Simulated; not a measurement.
# Fe6Bi5OsIn, r2SCAN: a self-consistent calculation at fixed positions

Program: an electronic-structure code (development build), plane waves with its own PAW datasets. The cell is a crystal's, with a point defect. It was generated, and needn't be a real material.

## Input

Lengths are in Å, energies in eV and positions fractional. Keys for the starting density, mixing and convergence are left out.

```yaml
crystal:
  lattice:
    - [2.962134, 4.821196, 0.021167]
    - [-2.929814, 4.802537, 0.0339]
    - [-0.020216, 0.050479, 9.233579]
  atoms:
    - { symbol: Fe, position: [0.490347, 0.495733, 0.248795] }
    - { symbol: Fe, position: [0.504237, 0.007611, 0.253351] }
    - { symbol: Fe, position: [0.000544, 0.51272, 0.242224] }
    - { symbol: Fe, position: [0.997049, 0.512092, 0.753986] }
    - { symbol: Fe, position: [0.505154, 0.014842, 0.754787] }
    - { symbol: Fe, position: [0.495842, 0.516487, 0.74532] }
    - { symbol: Bi, position: [0.327081, 0.325381, 0.002059] }
    - { symbol: Bi, position: [0.674441, 0.66157, 0.995875] }
    - { symbol: Os, position: [0.014115, 0.986759, 0.995999] }
    - { symbol: Bi, position: [0.995979, 0.003786, 0.33753] }
    - { symbol: In, position: [7.8e-05, 0.00686, 0.656264] }
    - { symbol: Bi, position: [0.319935, 0.341351, 0.504412] }
    - { symbol: Bi, position: [0.65083, 0.671649, 0.490806] }
kpoints:
  mp_grid: { grid: [4, 4, 2], shift: [0.5, 0.5, 0.0] }
magnetization:
  spin_polarized: false
scf:
  occupations: { method: fermi_dirac }
  lower_state_search: "off"
hamiltonian:
  pseudopotentials: { kind: paw }
  xc: r2scan
basis:
  ecutwfc: 500
```

## Result

- Free energy: -105962.4983 eV per cell, -8150.9614 eV per atom (its zero depends on the PAW datasets)
- Energy extrapolated to zero smearing: -105961.9874 eV per cell
- Valence electrons: 200
- k-points at the start of the run: 16
- Spin: not polarised

Electrons near each atom are the smooth valence density's integral over a sphere (radii in Å: Fe 1.40, Bi 1.40, Os 1.40, In 1.40). The spheres may overlap, only waves up to 11 Å⁻¹ are summed, and the values aren't ionic charges.

| Atom | Electrons |
|---|---|
| Fe 1 | 15.45 |
| Fe 2 | 15.44 |
| Fe 3 | 15.43 |
| Fe 4 | 15.38 |
| Fe 5 | 15.37 |
| Fe 6 | 15.40 |
| Bi 7 | 12.89 |
| Bi 8 | 12.87 |
| Os 9 | 14.32 |
| Bi 10 | 12.85 |
| In 11 | 11.41 |
| Bi 12 | 12.89 |
| Bi 13 | 12.89 |

Long-wave Fourier components of the smooth valence density, as its integral over the cell times exp(-iG·r), in electrons:

| h k l | d, Å | Re | Im |
|---|---|---|---|
| 0 0 1 | 9.233 | 2.01 | -1.56 |
| 1 0 0 | 5.040 | -15.5 | -2.06 |
| 0 1 0 | 5.010 | -16.2 | 1.65 |
| 1 1 0 | 4.812 | -16.7 | 3.39 |
| 0 0 2 | 4.617 | -34.6 | 1.96 |
| 1 0 1 | 4.428 | 2.98 | -0.71 |
| 0 1 1 | 4.421 | 0.25 | -0.16 |
| 1 0 -1 | 4.420 | 3.34 | 0.40 |
| 0 1 -1 | 4.386 | 1.37 | 1.19 |
| 1 1 1 | 4.287 | 0.20 | -0.22 |
| 1 1 -1 | 4.247 | -3.38 | 0.99 |
| 0 1 2 | 3.411 | 7.61 | 3.11 |
| 1 0 2 | 3.408 | 8.07 | -2.37 |
| 1 0 -2 | 3.401 | 12.4 | -1.01 |

This state isn't known to be the ground state.
